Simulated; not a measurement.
# Ba3Zn2As4, r2SCAN: a self-consistent calculation at fixed positions

Program: an electronic-structure code (development build), plane waves with its own PAW datasets. The cell is strained, with displaced atoms. It was generated, and needn't be a real material.

## Input

Lengths are in Å, energies in eV and positions fractional. Keys for the starting density, mixing and convergence are left out.

```yaml
crystal:
  lattice:
    - [6.0e-06, 4.576438, -4.0e-06]
    - [8.60703, -2.288208, 9.0e-06]
    - [2.890199, 9.0e-06, -6.760602]
  atoms:
    - { symbol: Ba, position: [0.05604, 0.294299, 0.399835] }
    - { symbol: Ba, position: [0.851316, 0.716737, 0.581934] }
    - { symbol: Ba, position: [0.992323, 0.011021, 0.983233] }
    - { symbol: Zn, position: [0.286857, 0.631108, 0.977314] }
    - { symbol: Zn, position: [0.737402, 0.375936, 0.05553] }
    - { symbol: As, position: [0.178066, 0.406466, 0.840798] }
    - { symbol: As, position: [0.785565, 0.606439, 0.170264] }
    - { symbol: As, position: [0.517485, 0.981799, 0.672527] }
    - { symbol: As, position: [0.502719, 0.022498, 0.345559] }
kpoints:
  mp_grid: { grid: [4, 3, 3], shift: [0.5, 0.0, 0.0] }
magnetization:
  spin_polarized: false
scf:
  occupations: { method: fermi_dirac }
  lower_state_search: "off"
hamiltonian:
  pseudopotentials: { kind: paw }
  xc: r2scan
basis:
  ecutwfc: 500
```

## Result

- Free energy: -44011.3111 eV per cell, -4890.1457 eV per atom (its zero depends on the PAW datasets)
- Energy extrapolated to zero smearing: -44011.3063 eV per cell
- Valence electrons: 114
- k-points at the start of the run: 18
- Spin: not polarised

Electrons near each atom are the smooth valence density's integral over a sphere (radii in Å: Ba 1.40, Zn 1.40, As 1.40). The spheres may overlap, only waves up to 11 Å⁻¹ are summed, and the values aren't ionic charges.

| Atom | Electrons |
|---|---|
| Ba 1 | 7.41 |
| Ba 2 | 7.34 |
| Ba 3 | 7.37 |
| Zn 4 | 11.15 |
| Zn 5 | 11.25 |
| As 6 | 14.13 |
| As 7 | 14.16 |
| As 8 | 14.21 |
| As 9 | 14.18 |

Long-wave Fourier components of the smooth valence density, as its integral over the cell times exp(-iG·r), in electrons:

| h k l | d, Å | Re | Im |
|---|---|---|---|
| 0 1 0 | 7.914 | -6.21 | 0.44 |
| 0 0 1 | 6.761 | 15.8 | -1.81 |
| 0 1 1 | 6.572 | -30.4 | 3.49 |
| 1 0 0 | 4.396 | -4.88 | 5.66 |
| 1 -1 0 | 4.396 | -19.2 | 5.08 |
| 0 1 -1 | 4.363 | -28.6 | -2.85 |
| 0 2 1 | 4.213 | -12.9 | 2.41 |
| 0 2 0 | 3.957 | 25.5 | -1.23 |
| 1 0 1 | 3.885 | 31.3 | -2.51 |
| 1 -1 -1 | 3.885 | 27.4 | 1.91 |
| 0 1 2 | 3.674 | 7.05 | 4.03 |
| 1 -1 1 | 3.514 | -15.3 | 1.09 |
| 1 0 -1 | 3.514 | -7.48 | -3.39 |
| 1 1 1 | 3.461 | 10.9 | -3.72 |

This state isn't known to be the ground state.
